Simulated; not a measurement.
# Ag3Bi3S6, a composed functional: a self-consistent calculation at fixed positions

Program: an electronic-structure code (development build), plane waves with its own PAW datasets. The cell is a slab in vacuum. It was generated, and needn't be a real material.

## Input

Lengths are in Å, energies in eV and positions fractional. Keys for the starting density, mixing and convergence are left out.

```yaml
crystal:
  lattice:
    - [18.584522, 0.0, 0.0]
    - [0.154353, -4.086234, 0.0]
    - [0.0, 0.0, 19.51276935]
  atoms:
    - { symbol: Ag, position: [0.006927, 0.284597, 0.50584865] }
    - { symbol: Ag, position: [0.676236, 0.791389, 0.56137412] }
    - { symbol: Ag, position: [0.333806, 0.780197, 0.44414197] }
    - { symbol: Bi, position: [0.505006, 0.24696, 0.50219654] }
    - { symbol: Bi, position: [0.171549, 0.796503, 0.56438782] }
    - { symbol: Bi, position: [0.8316, 0.760198, 0.44536543] }
    - { symbol: S, position: [0.258266, 0.307012, 0.49374049] }
    - { symbol: S, position: [0.750135, 0.275079, 0.50342491] }
    - { symbol: S, position: [0.942564, 0.766664, 0.56160379] }
    - { symbol: S, position: [0.077826, 0.725761, 0.43561218] }
    - { symbol: S, position: [0.412574, 0.770172, 0.55248825] }
    - { symbol: S, position: [0.59757, 0.755403, 0.43858163] }
kpoints:
  mp_grid: { grid: [1, 5, 1], shift: [0.0, 0.5, 0.0] }
magnetization:
  spin_polarized: false
scf:
  occupations: { method: fermi_dirac }
  lower_state_search: "off"
hamiltonian:
  pseudopotentials: { kind: paw }
  xc: { exchange: rpw86, correlation: lyp }
efield:
  axis: 3
  dipole_correction: true
  amplitude: -0.069
basis:
  ecutwfc: 420
```

## Result

- Free energy: -65802.4482 eV per cell, -5483.5374 eV per atom (its zero depends on the PAW datasets)
- Energy extrapolated to zero smearing: -65802.2917 eV per cell
- Valence electrons: 138
- k-points at the start of the run: 3
- Spin: not polarised

Electrons near each atom are the smooth valence density's integral over a sphere (radii in Å: Ag 1.40, Bi 1.40, S 1.32). The spheres may overlap, only waves up to 11 Å⁻¹ are summed, and the values aren't ionic charges.

| Atom | Electrons |
|---|---|
| Ag 1 | 17.88 |
| Ag 2 | 17.82 |
| Ag 3 | 17.86 |
| Bi 4 | 12.57 |
| Bi 5 | 12.54 |
| Bi 6 | 12.57 |
| S 7 | 5.11 |
| S 8 | 5.14 |
| S 9 | 5.04 |
| S 10 | 4.96 |
| S 11 | 5.13 |
| S 12 | 5.05 |

Long-wave Fourier components of the smooth valence density, as its integral over the cell times exp(-iG·r), in electrons:

| h k l | d, Å | Re | Im |
|---|---|---|---|
| 0 0 1 | 19.513 | -130 | 1.85 |
| 1 0 0 | 18.571 | 0.95 | -0.32 |
| 1 0 1 | 13.452 | -3.47 | 1.40 |
| 1 0 -1 | 13.452 | 1.59 | -0.83 |
| 0 0 2 | 9.756 | 106 | -3.13 |
| 2 0 0 | 9.286 | -2.02 | -1.59 |
| 1 0 2 | 8.637 | 5.98 | -2.19 |
| 1 0 -2 | 8.637 | -3.91 | 1.78 |
| 2 0 1 | 8.385 | 12.6 | 0.84 |
| 2 0 -1 | 8.385 | -11.5 | 1.15 |
| 2 0 2 | 6.726 | -18.3 | 0.46 |
| 2 0 -2 | 6.726 | 25.4 | 0.55 |
| 0 0 3 | 6.504 | -74.8 | 3.51 |
| 3 0 0 | 6.190 | 18.8 | -4.23 |

This state isn't known to be the ground state.
